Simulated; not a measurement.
# Pb4Ba4S4, r2SCAN: a self-consistent calculation at fixed positions

Program: an electronic-structure code (development build), plane waves with its own PAW datasets. The cell is a known structure type with other elements put in, at an estimated volume. It was generated, and needn't be a real material.

## Input

Lengths are in Å, energies in eV and positions fractional. Keys for the starting density, mixing and convergence are left out.

```yaml
crystal:
  lattice:
    - [6.832613, 0.0, 0.0]
    - [0.0, 6.730464, 0.0]
    - [2.573909, 0.0, 6.329269]
  atoms:
    - { symbol: Pb, position: [0.7, 0.015, 0.3] }
    - { symbol: Pb, position: [0.3, 0.515, 0.2] }
    - { symbol: Pb, position: [0.3, 0.985, 0.7] }
    - { symbol: Pb, position: [0.7, 0.485, 0.8] }
    - { symbol: Ba, position: [0.148, 0.13, 0.132] }
    - { symbol: Ba, position: [0.852, 0.63, 0.368] }
    - { symbol: Ba, position: [0.852, 0.87, 0.868] }
    - { symbol: Ba, position: [0.148, 0.37, 0.632] }
    - { symbol: S, position: [0.645, 0.144, 0.667] }
    - { symbol: S, position: [0.355, 0.644, 0.833] }
    - { symbol: S, position: [0.355, 0.856, 0.333] }
    - { symbol: S, position: [0.645, 0.356, 0.167] }
kpoints:
  mp_grid: { grid: [3, 3, 3], shift: [0.0, 0.5, 0.0] }
magnetization:
  spin_polarized: false
scf:
  occupations: { method: fermi_dirac }
  lower_state_search: "off"
hamiltonian:
  pseudopotentials: { kind: paw }
  xc: r2scan
basis:
  ecutwfc: 500
```

## Result

- Free energy: -75158.3746 eV per cell, -6263.1979 eV per atom (its zero depends on the PAW datasets)
- Energy extrapolated to zero smearing: -75158.2576 eV per cell
- Valence electrons: 120
- k-points at the start of the run: 10
- Spin: not polarised

Electrons near each atom are the smooth valence density's integral over a sphere (radii in Å: Pb 1.40, Ba 1.40, S 1.32). The spheres may overlap, only waves up to 11 Å⁻¹ are summed, and the values aren't ionic charges.

| Atom | Electrons |
|---|---|
| Pb 1 | 12.47 |
| Pb 2 | 12.47 |
| Pb 3 | 12.47 |
| Pb 4 | 12.47 |
| Ba 5 | 7.63 |
| Ba 6 | 7.63 |
| Ba 7 | 7.63 |
| Ba 8 | 7.63 |
| S 9 | 5.51 |
| S 10 | 5.51 |
| S 11 | 5.51 |
| S 12 | 5.51 |

Long-wave Fourier components of the smooth valence density, as its integral over the cell times exp(-iG·r), in electrons:

| h k l | d, Å | Re | Im |
|---|---|---|---|
| 1 0 0 | 6.329 | -8.84 | 0.00 |
| 0 1 1 | 4.611 | -6.83 | 0.00 |
| 0 1 -1 | 4.611 | -6.83 | 0.00 |
| 1 1 0 | 4.611 | 0.19 | 0.00 |
| 1 -1 0 | 4.611 | -0.19 | 0.00 |
| 1 1 1 | 4.336 | 33.5 | 0.00 |
| 1 -1 1 | 4.336 | 33.5 | 0.00 |
| 1 0 2 | 3.386 | -12.0 | 0.00 |
| 0 2 0 | 3.365 | 29.1 | 0.00 |
| 1 1 -1 | 3.318 | -8.01 | 0.00 |
| 1 -1 -1 | 3.318 | -8.01 | 0.00 |
| 0 0 2 | 3.165 | -33.1 | 0.00 |
| 2 0 0 | 3.165 | -33.1 | 0.00 |
| 1 1 2 | 3.025 | -6.71 | 0.00 |

This state isn't known to be the ground state.
